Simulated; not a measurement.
# InKRb2F6, r2SCAN: a self-consistent calculation at fixed positions

Program: an electronic-structure code (development build), plane waves with its own PAW datasets. The cell is strained, with displaced atoms. It was generated, and needn't be a real material.

## Input

Lengths are in Å, energies in eV and positions fractional. Keys for the starting density, mixing and convergence are left out.

```yaml
crystal:
  lattice:
    - [0.009757, 4.543169, 4.556854]
    - [4.557348, -0.001696, 4.568307]
    - [4.560208, 4.557481, -0.004556]
  atoms:
    - { symbol: In, position: [0.020213, 0.99751, 0.99327] }
    - { symbol: K, position: [0.501492, 0.494437, 0.518754] }
    - { symbol: Rb, position: [0.267082, 0.248169, 0.241498] }
    - { symbol: Rb, position: [0.748824, 0.721421, 0.747257] }
    - { symbol: F, position: [0.223985, 0.231638, 0.80308] }
    - { symbol: F, position: [0.784955, 0.754754, 0.244506] }
    - { symbol: F, position: [0.774231, 0.222124, 0.227615] }
    - { symbol: F, position: [0.244294, 0.785871, 0.746306] }
    - { symbol: F, position: [0.220368, 0.755833, 0.256547] }
    - { symbol: F, position: [0.749255, 0.250774, 0.771103] }
kpoints:
  mp_grid: { grid: [4, 4, 4], shift: [0.5, 0.0, 0.5] }
magnetization:
  spin_polarized: false
scf:
  occupations: { method: fermi_dirac }
  lower_state_search: "off"
hamiltonian:
  pseudopotentials: { kind: paw }
  xc: r2scan
basis:
  ecutwfc: 500
```

## Result

- Free energy: -18580.8063 eV per cell, -1858.0806 eV per atom (its zero depends on the PAW datasets)
- Energy extrapolated to zero smearing: -18580.8063 eV per cell
- Valence electrons: 82
- k-points at the start of the run: 32
- Spin: not polarised

Electrons near each atom are the smooth valence density's integral over a sphere (radii in Å: In 1.40, K 1.40, Rb 1.40, F 0.96). The spheres may overlap, only waves up to 11 Å⁻¹ are summed, and the values aren't ionic charges.

| Atom | Electrons |
|---|---|
| In 1 | 11.54 |
| K 2 | 7.99 |
| Rb 3 | 7.44 |
| Rb 4 | 7.44 |
| F 5 | 6.75 |
| F 6 | 6.71 |
| F 7 | 6.73 |
| F 8 | 6.73 |
| F 9 | 6.72 |
| F 10 | 6.72 |

Long-wave Fourier components of the smooth valence density, as the integral over the cell of the density times exp(-iG·r), in electrons:

| h k l | d, Å | Re | Im |
|---|---|---|---|
| 0 0 1 | 5.270 | 7.15 | 0.86 |
| 0 1 0 | 5.266 | 5.80 | -0.22 |
| 1 1 1 | 5.263 | 9.56 | -0.07 |
| 1 0 0 | 5.248 | 7.23 | -1.14 |
| 1 1 0 | 4.565 | 17.4 | -1.73 |
| 0 1 1 | 4.554 | 17.4 | -5.08 |
| 1 0 1 | 4.551 | 16.9 | -3.58 |
| 0 1 -1 | 3.229 | 11.2 | -2.97 |
| 1 2 1 | 3.226 | 11.4 | 1.80 |
| 1 1 2 | 3.224 | 10.7 | -3.28 |
| 1 0 -1 | 3.221 | 11.6 | 0.88 |
| 2 1 1 | 3.217 | 11.3 | -1.62 |
| 1 -1 0 | 3.215 | 11.2 | -4.46 |
| 1 2 0 | 2.754 | 2.97 | -1.31 |

This state isn't known to be the ground state.
